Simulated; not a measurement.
# La2S6Ho, PBE: a self-consistent calculation at fixed positions

Program: an electronic-structure code (development build), plane waves with its own PAW datasets. The cell is a crystal's, with a point defect. It was generated, and needn't be a real material.

## Input

Lengths are in Å, energies in eV and positions fractional. Keys for the starting density, mixing and convergence are left out.

```yaml
crystal:
  lattice:
    - [3.959526, 0.042388, 0.015277]
    - [1.911437, -6.246231, -0.010054]
    - [-0.037358, -0.026841, -9.525645]
  atoms:
    - { symbol: La, position: [0.752962, 0.506421, 0.748261] }
    - { symbol: La, position: [0.241094, 0.504428, 0.247537] }
    - { symbol: S, position: [0.080249, 0.837711, 0.7509] }
    - { symbol: S, position: [0.938575, 0.174289, 0.248663] }
    - { symbol: Ho, position: [0.983997, 0.999281, 0.504193] }
    - { symbol: S, position: [0.357857, 0.280928, 0.939869] }
    - { symbol: S, position: [0.633316, 0.714073, 0.450398] }
    - { symbol: S, position: [0.638429, 0.713742, 0.063286] }
    - { symbol: S, position: [0.351082, 0.291079, 0.563855] }
kpoints:
  mp_grid: { grid: [5, 3, 2], shift: [0.0, 0.5, 0.5] }
magnetization:
  spin_polarized: false
scf:
  occupations: { method: fermi_dirac }
  lower_state_search: "off"
hamiltonian:
  pseudopotentials: { kind: paw }
  xc: pbe
basis:
  ecutwfc: 420
```

## Result

- Free energy: -29241.6339 eV per cell, -3249.0704 eV per atom (its zero depends on the PAW datasets)
- Energy extrapolated to zero smearing: -29241.2124 eV per cell
- Valence electrons: 79
- k-points at the start of the run: 15
- Spin: not polarised

Electrons near each atom are the smooth valence density's integral over a sphere (radii in Å: La 1.40, S 1.32, Ho 1.40). The spheres may overlap, only waves up to 11 Å⁻¹ are summed, and the values aren't ionic charges.

| Atom | Electrons |
|---|---|
| La 1 | 8.15 |
| La 2 | 8.15 |
| S 3 | 5.27 |
| S 4 | 5.23 |
| Ho 5 | 18.99 |
| S 6 | 5.01 |
| S 7 | 5.33 |
| S 8 | 5.05 |
| S 9 | 5.32 |

Long-wave Fourier components of the smooth valence density, as its integral over the cell times exp(-iG·r), in electrons:

| h k l | d, Å | Re | Im |
|---|---|---|---|
| 0 0 1 | 9.525 | -19.7 | 0.89 |
| 0 1 0 | 6.266 | 2.33 | 0.47 |
| 0 1 1 | 5.248 | -19.0 | 0.38 |
| 0 1 -1 | 5.222 | -15.6 | -1.04 |
| 0 0 2 | 4.763 | 7.26 | -2.05 |
| 0 1 2 | 3.802 | 21.0 | -0.06 |
| 1 0 0 | 3.799 | 13.2 | 0.91 |
| 0 1 -2 | 3.782 | 20.2 | 0.40 |
| 1 1 0 | 3.752 | 11.9 | 0.78 |
| 1 0 -1 | 3.539 | -11.2 | -1.59 |
| 1 0 1 | 3.517 | -18.1 | -1.55 |
| 1 1 -1 | 3.497 | -17.0 | -1.68 |
| 1 1 1 | 3.484 | -12.4 | -0.94 |
| 0 0 3 | 3.175 | -14.6 | 1.42 |

This state isn't known to be the ground state.
